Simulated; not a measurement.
# Bi2S6Al2, PBE: a self-consistent calculation at fixed positions

Program: an electronic-structure code (development build), plane waves with its own PAW datasets. The cell is a known structure type with other elements put in, at an estimated volume. It was generated, and needn't be a real material.

## Input

Lengths are in Å, energies in eV and positions fractional. Keys for the starting density, mixing and convergence are left out.

```yaml
crystal:
  lattice:
    - [3.133314, 5.427053, 0.0]
    - [-3.133314, 5.427053, 0.0]
    - [0.0, -3.618035, 5.204586]
  atoms:
    - { symbol: Bi, position: [0.0, 0.0, 0.0] }
    - { symbol: Bi, position: [0.5, 0.5, 0.5] }
    - { symbol: S, position: [0.4907, 0.4354, 0.8743] }
    - { symbol: S, position: [0.9482, 0.4907, 0.8743] }
    - { symbol: S, position: [0.4354, 0.9482, 0.8743] }
    - { symbol: S, position: [0.4482, 0.9354, 0.3743] }
    - { symbol: S, position: [0.9354, 0.9907, 0.3743] }
    - { symbol: S, position: [0.9907, 0.4482, 0.3743] }
    - { symbol: Al, position: [0.2222, 0.2222, 0.6666] }
    - { symbol: Al, position: [0.7222, 0.7222, 0.1666] }
kpoints:
  mp_grid: { grid: [4, 4, 4], shift: [0.0, 0.0, 0.0] }
magnetization:
  spin_polarized: false
scf:
  occupations: { method: fermi_dirac }
  lower_state_search: "off"
hamiltonian:
  pseudopotentials: { kind: paw }
  xc: pbe
basis:
  ecutwfc: 420
```

## Result

- Free energy: -31283.2872 eV per cell, -3128.3287 eV per atom (its zero depends on the PAW datasets)
- Energy extrapolated to zero smearing: -31283.2822 eV per cell
- Valence electrons: 72
- k-points at the start of the run: 13
- Spin: not polarised

Electrons near each atom are the smooth valence density's integral over a sphere (radii in Å: Bi 1.40, S 1.32, Al 1.40). The spheres may overlap, only waves up to 11 Å⁻¹ are summed, and the values aren't ionic charges.

| Atom | Electrons |
|---|---|
| Bi 1 | 12.69 |
| Bi 2 | 12.69 |
| S 3 | 5.60 |
| S 4 | 5.60 |
| S 5 | 5.60 |
| S 6 | 5.60 |
| S 7 | 5.60 |
| S 8 | 5.60 |
| Al 9 | 3.15 |
| Al 10 | 3.15 |

Long-wave Fourier components of the smooth valence density, as its integral over the cell times exp(-iG·r), in electrons:

| h k l | d, Å | Re | Im |
|---|---|---|---|
| 1 0 -1 | 4.456 | 12.4 | 5.94 |
| 0 1 -1 | 4.456 | 12.4 | 5.94 |
| 1 1 0 | 4.456 | 12.4 | -5.94 |
| 1 0 1 | 3.169 | 14.1 | -3.83 |
| 0 1 1 | 3.169 | 14.1 | -3.83 |
| 1 1 -2 | 3.169 | 14.1 | 3.83 |
| 2 1 -1 | 3.133 | 11.5 | 0.00 |
| 1 2 -1 | 3.133 | 11.5 | 0.00 |
| 1 -1 0 | 3.133 | 11.5 | 0.00 |
| 1 -1 1 | 2.684 | 2.17 | -2.10 |
| 1 -1 -1 | 2.684 | -2.17 | -2.10 |
| 2 1 0 | 2.684 | -2.17 | 2.10 |
| 2 1 -2 | 2.684 | 2.17 | 2.10 |
| 1 2 0 | 2.684 | 2.17 | -2.10 |

This state isn't known to be the ground state.
